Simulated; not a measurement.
# Ru2Si2Gd2, PBE: a self-consistent calculation at fixed positions

Program: an electronic-structure code (development build), plane waves with its own PAW datasets. The cell matches entry 1536480 of the Crystallography Open Database, at 1.019 times its volume per atom.

## Input

Lengths are in Å, energies in eV and positions fractional. Keys for the starting density, mixing and convergence are left out.

```yaml
crystal:
  lattice:
    - [4.19942634, 0.0, 0.0]
    - [0.0, 4.19942634, 0.0]
    - [0.0, 0.0, 6.62770714]
  atoms:
    - { symbol: Ru, position: [0.75, 0.25, 0.0] }
    - { symbol: Ru, position: [0.25, 0.75, 0.0] }
    - { symbol: Si, position: [0.25, 0.25, 0.175] }
    - { symbol: Si, position: [0.75, 0.75, 0.825] }
    - { symbol: Gd, position: [0.25, 0.25, 0.679] }
    - { symbol: Gd, position: [0.75, 0.75, 0.321] }
kpoints:
  mp_grid: { grid: [4, 4, 3], shift: [0.0, 0.0, 0.0] }
magnetization:
  spin_polarized: true
scf:
  occupations: { method: methfessel_paxton, width: 0.0784 }
hamiltonian:
  pseudopotentials: { kind: paw }
  xc: pbe
basis:
  ecutwfc: 420
```

## Result

- Free energy: -31698.2077 eV per cell, -5283.0346 eV per atom (its zero depends on the PAW datasets)
- Energy extrapolated to zero smearing: -31698.2070 eV per cell
- Valence electrons: 76
- k-points at the start of the run: 26 (the crystal's symmetry wasn't imposed)
- Spin: collinear
- Total spin moment of the cell: about 14.7 μB

Electrons near each atom are the smooth valence density's integral over a sphere (radii in Å: Ru 1.40, Si 1.40, Gd 1.40). The spheres may overlap, only waves up to 11 Å⁻¹ are summed, and the values aren't ionic charges. The spin moments are the program's own, from other spheres that don't overlap.

| Atom | Electrons | Spin moment, μB |
|---|---|---|
| Ru 1 | 15.53 | 0.01 |
| Ru 2 | 15.53 | 0.01 |
| Si 3 | 3.87 | -0.01 |
| Si 4 | 3.87 | -0.01 |
| Gd 5 | 15.76 | 7.05 |
| Gd 6 | 15.76 | 7.05 |

Long-wave Fourier components of the smooth valence density, as its integral over the cell times exp(-iG·r), in electrons:

| h k l | d, Å | Re | Im |
|---|---|---|---|
| 0 0 1 | 6.628 | 18.1 | 0.00 |
| 0 1 1 | 3.547 | 18.5 | 0.00 |
| 0 1 -1 | 3.547 | -18.5 | 0.00 |
| 1 0 1 | 3.547 | 18.5 | 0.00 |
| 1 0 -1 | 3.547 | -18.5 | 0.00 |
| 0 0 2 | 3.314 | 5.03 | 0.00 |
| 1 1 0 | 2.969 | -3.53 | 0.00 |
| 1 -1 0 | 2.969 | 3.53 | 0.00 |
| 1 1 1 | 2.710 | 25.0 | 0.00 |
| 1 1 -1 | 2.710 | 25.0 | 0.00 |
| 1 -1 1 | 2.710 | -25.0 | 0.00 |
| 1 -1 -1 | 2.710 | -25.0 | 0.00 |
| 0 1 2 | 2.601 | -15.1 | 0.00 |
| 0 1 -2 | 2.601 | 15.1 | 0.00 |

This state isn't known to be the ground state.
